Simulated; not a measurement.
# NaCH3Cl, r2SCAN: a self-consistent calculation at fixed positions

Program: an electronic-structure code (development build), plane waves with its own PAW datasets. The system is an isolated atom, molecule or cluster in a periodic box.

## Input

Lengths are in Å, energies in eV and positions fractional. Keys for the starting density, mixing and convergence are left out.

```yaml
crystal:
  lattice:
    - [13.843863, 0.0, 0.0]
    - [0.0, 17.091354, 0.0]
    - [0.0, 0.0, 13.332114]
  atoms:
    - { symbol: Na, position: [0.537846964, 0.487617591, 0.528485232] }
    - { symbol: C, position: [0.49858528, 0.624878689, 0.514709632] }
    - { symbol: H, position: [0.51146998, 0.644579996, 0.437353723] }
    - { symbol: H, position: [0.421186578, 0.632783963, 0.533801283] }
    - { symbol: H, position: [0.546787163, 0.658842148, 0.562646277] }
    - { symbol: Cl, position: [0.578813422, 0.341157852, 0.545811078] }
kpoints:
  mp_grid: { grid: [1, 1, 1], shift: [0.0, 0.0, 0.0] }
magnetization:
  spin_polarized: true
scf:
  occupations: { method: fermi_dirac, width: 0.078 }
hamiltonian:
  pseudopotentials: { kind: paw }
  xc: r2scan
basis:
  ecutwfc: 500
```

## Result

- Free energy: -2872.1929 eV per cell, -478.6988 eV per atom (its zero depends on the PAW datasets)
- Energy extrapolated to zero smearing: -2872.1658 eV per cell
- Valence electrons: 23
- k-points at the start of the run: 1
- Spin: collinear
- Total spin moment of the cell: about 0.9 μB

Electrons near each atom are the smooth valence density's integral over a sphere (radii in Å: Na 1.40, C 1.06, H 0.66, Cl 1.28). The spheres may overlap, only waves up to 11 Å⁻¹ are summed, and the values aren't ionic charges. The spin moments are the program's own, from other spheres that don't overlap.

| Atom | Electrons | Spin moment, μB |
|---|---|---|
| Na 1 | 8.22 | 0.02 |
| C 2 | 4.21 | 0.16 |
| H 3 | 0.86 | 0.00 |
| H 4 | 0.84 | 0.00 |
| H 5 | 0.86 | 0.00 |
| Cl 6 | 6.15 | 0.05 |

Long-wave Fourier components of the smooth valence density, as its integral over the cell times exp(-iG·r), in electrons:

| h k l | d, Å | Re | Im |
|---|---|---|---|
| 0 1 0 | 17.091 | -16.9 | -1.87 |
| 1 0 0 | 13.844 | -21.2 | 5.31 |
| 0 0 1 | 13.332 | -21.8 | 4.12 |
| 1 1 0 | 10.758 | 18.9 | -2.56 |
| 1 -1 0 | 10.758 | 12.7 | -4.77 |
| 0 1 1 | 10.512 | 17.5 | -1.33 |
| 0 1 -1 | 10.512 | 14.7 | 4.53 |
| 1 0 1 | 9.603 | 18.8 | -8.66 |
| 1 0 -1 | 9.603 | 21.4 | -1.26 |
| 0 2 0 | 8.546 | 4.53 | 1.19 |
| 1 1 1 | 8.372 | -18.3 | 6.03 |
| 1 1 -1 | 8.372 | -17.6 | -0.93 |
| 1 -1 1 | 8.372 | -10.2 | 6.22 |
| 1 -1 -1 | 8.372 | -14.2 | 2.50 |

This state isn't known to be the ground state.
